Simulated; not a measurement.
# I6Ge2N2, PBEsol: a self-consistent calculation at fixed positions

Program: an electronic-structure code (development build), plane waves with its own PAW datasets. The cell is a known structure type with other elements put in, then strained and with its atoms displaced. It was generated, and needn't be a real material.

## Input

Lengths are in Å, energies in eV and positions fractional. Keys for the starting density, mixing and convergence are left out.

```yaml
crystal:
  lattice:
    - [7.075952, 0.073021, 0.188929]
    - [0.073021, 7.188806, 0.178551]
    - [0.14102, 0.133274, 5.261873]
  atoms:
    - { symbol: I, position: [0.201439, 0.715332, 0.061264] }
    - { symbol: I, position: [0.694835, 0.806142, 0.930775] }
    - { symbol: I, position: [0.794738, 0.289034, 0.075534] }
    - { symbol: I, position: [0.2871, 0.208195, 0.924864] }
    - { symbol: Ge, position: [0.000365, 0.488185, 0.534315] }
    - { symbol: Ge, position: [0.500511, 0.011373, 0.434686] }
    - { symbol: I, position: [0.017295, 0.003655, 0.495237] }
    - { symbol: I, position: [0.490887, 0.500514, 0.49859] }
    - { symbol: "N", position: [0.006492, 0.020818, 0.010823] }
    - { symbol: "N", position: [0.495394, 0.507023, 0.001992] }
kpoints:
  mp_grid: { grid: [3, 3, 4], shift: [0.5, 0.5, 0.0] }
magnetization:
  spin_polarized: false
scf:
  occupations: { method: fermi_dirac }
  lower_state_search: "off"
hamiltonian:
  pseudopotentials: { kind: paw }
  xc: pbesol
basis:
  ecutwfc: 420
```

## Result

- Free energy: -53848.8480 eV per cell, -5384.8848 eV per atom (its zero depends on the PAW datasets)
- Energy extrapolated to zero smearing: -53848.7532 eV per cell
- Valence electrons: 140
- k-points at the start of the run: 19
- Spin: not polarised

Electrons near each atom are the smooth valence density's integral over a sphere (radii in Å: I 1.40, Ge 1.40, N 1.02). The spheres may overlap, only waves up to 11 Å⁻¹ are summed, and the values aren't ionic charges.

| Atom | Electrons |
|---|---|
| I 1 | 14.97 |
| I 2 | 14.96 |
| I 3 | 14.95 |
| I 4 | 14.96 |
| Ge 5 | 12.23 |
| Ge 6 | 12.24 |
| I 7 | 14.96 |
| I 8 | 14.94 |
| N 9 | 4.40 |
| N 10 | 4.34 |

Long-wave Fourier components of the smooth valence density, as its integral over the cell times exp(-iG·r), in electrons:

| h k l | d, Å | Re | Im |
|---|---|---|---|
| 0 1 0 | 7.181 | 2.18 | -2.84 |
| 1 0 0 | 7.067 | 0.02 | -3.21 |
| 0 0 1 | 5.251 | 8.67 | -2.47 |
| 1 1 0 | 5.084 | 8.69 | -2.18 |
| 1 -1 0 | 4.991 | 7.61 | 2.06 |
| 0 1 1 | 4.342 | 1.67 | 0.44 |
| 1 0 1 | 4.326 | 1.06 | 1.43 |
| 0 1 -1 | 4.143 | 2.83 | 3.39 |
| 1 0 -1 | 4.113 | -2.00 | 1.11 |
| 1 1 1 | 3.793 | 1.17 | -17.6 |
| 1 -1 1 | 3.623 | -1.24 | 21.3 |
| 1 -1 -1 | 3.612 | 1.35 | -17.1 |
| 0 2 0 | 3.591 | 11.4 | 0.46 |
| 2 0 0 | 3.534 | 12.4 | -3.98 |

This state isn't known to be the ground state.
